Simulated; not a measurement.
# Cs2Cr2Cl6, PBE: a self-consistent calculation at fixed positions

Program: an electronic-structure code (development build), plane waves with its own PAW datasets. The cell is strained, with displaced atoms. It was generated, and needn't be a real material.

## Input

Lengths are in Å, energies in eV and positions fractional. Keys for the starting density, mixing and convergence are left out.

```yaml
crystal:
  lattice:
    - [3.668817, 6.244573, -0.088784]
    - [-3.715663, 6.271619, -0.072238]
    - [-0.014193, -0.079744, 6.349789]
  atoms:
    - { symbol: Cs, position: [0.358488, 0.343887, 0.72739] }
    - { symbol: Cs, position: [0.674035, 0.678011, 0.265688] }
    - { symbol: Cr, position: [0.017842, 0.97843, 0.013896] }
    - { symbol: Cr, position: [0.013769, 0.965762, 0.516914] }
    - { symbol: Cl, position: [0.166033, 0.698933, 0.282099] }
    - { symbol: Cl, position: [0.290782, 0.870926, 0.781161] }
    - { symbol: Cl, position: [0.188599, 0.132461, 0.3] }
    - { symbol: Cl, position: [0.842516, 0.274889, 0.801277] }
    - { symbol: Cl, position: [0.674529, 0.118751, 0.290765] }
    - { symbol: Cl, position: [0.836483, 0.867602, 0.771963] }
kpoints:
  mp_grid: { grid: [3, 3, 3], shift: [0.5, 0.0, 0.0] }
magnetization:
  spin_polarized: false
scf:
  occupations: { method: fermi_dirac }
  lower_state_search: "off"
hamiltonian:
  pseudopotentials: { kind: paw }
  xc: pbe
basis:
  ecutwfc: 420
```

## Result

- Free energy: -24584.3444 eV per cell, -2458.4344 eV per atom (its zero depends on the PAW datasets)
- Energy extrapolated to zero smearing: -24584.1021 eV per cell
- Valence electrons: 88
- k-points at the start of the run: 14
- Spin: not polarised

Electrons near each atom are the smooth valence density's integral over a sphere (radii in Å: Cs 1.40, Cr 1.40, Cl 1.28). The spheres may overlap, only waves up to 11 Å⁻¹ are summed, and the values aren't ionic charges.

| Atom | Electrons |
|---|---|
| Cs 1 | 6.69 |
| Cs 2 | 6.69 |
| Cr 3 | 13.23 |
| Cr 4 | 13.21 |
| Cl 5 | 6.29 |
| Cl 6 | 6.28 |
| Cl 7 | 6.19 |
| Cl 8 | 6.25 |
| Cl 9 | 6.20 |
| Cl 10 | 6.27 |

Long-wave Fourier components of the smooth valence density, as its integral over the cell times exp(-iG·r), in electrons:

| h k l | d, Å | Re | Im |
|---|---|---|---|
| 0 1 0 | 6.380 | 31.9 | 4.78 |
| 0 0 1 | 6.348 | -2.30 | 0.28 |
| 1 0 0 | 6.339 | 25.1 | -2.78 |
| 1 1 0 | 6.256 | 27.8 | 4.43 |
| 1 0 -1 | 4.524 | 0.57 | 0.75 |
| 0 1 -1 | 4.521 | -4.08 | -0.31 |
| 1 1 -1 | 4.514 | 4.30 | -7.55 |
| 0 1 1 | 4.480 | 4.01 | 0.33 |
| 1 0 1 | 4.448 | 1.77 | 3.40 |
| 1 1 1 | 4.400 | -0.51 | 0.71 |
| 1 -1 0 | 3.692 | 20.5 | -6.40 |
| 1 2 0 | 3.643 | 20.4 | 4.27 |
| 2 1 0 | 3.620 | 19.9 | -3.27 |
| 1 -1 -1 | 3.198 | -0.67 | 0.00 |

This state isn't known to be the ground state.
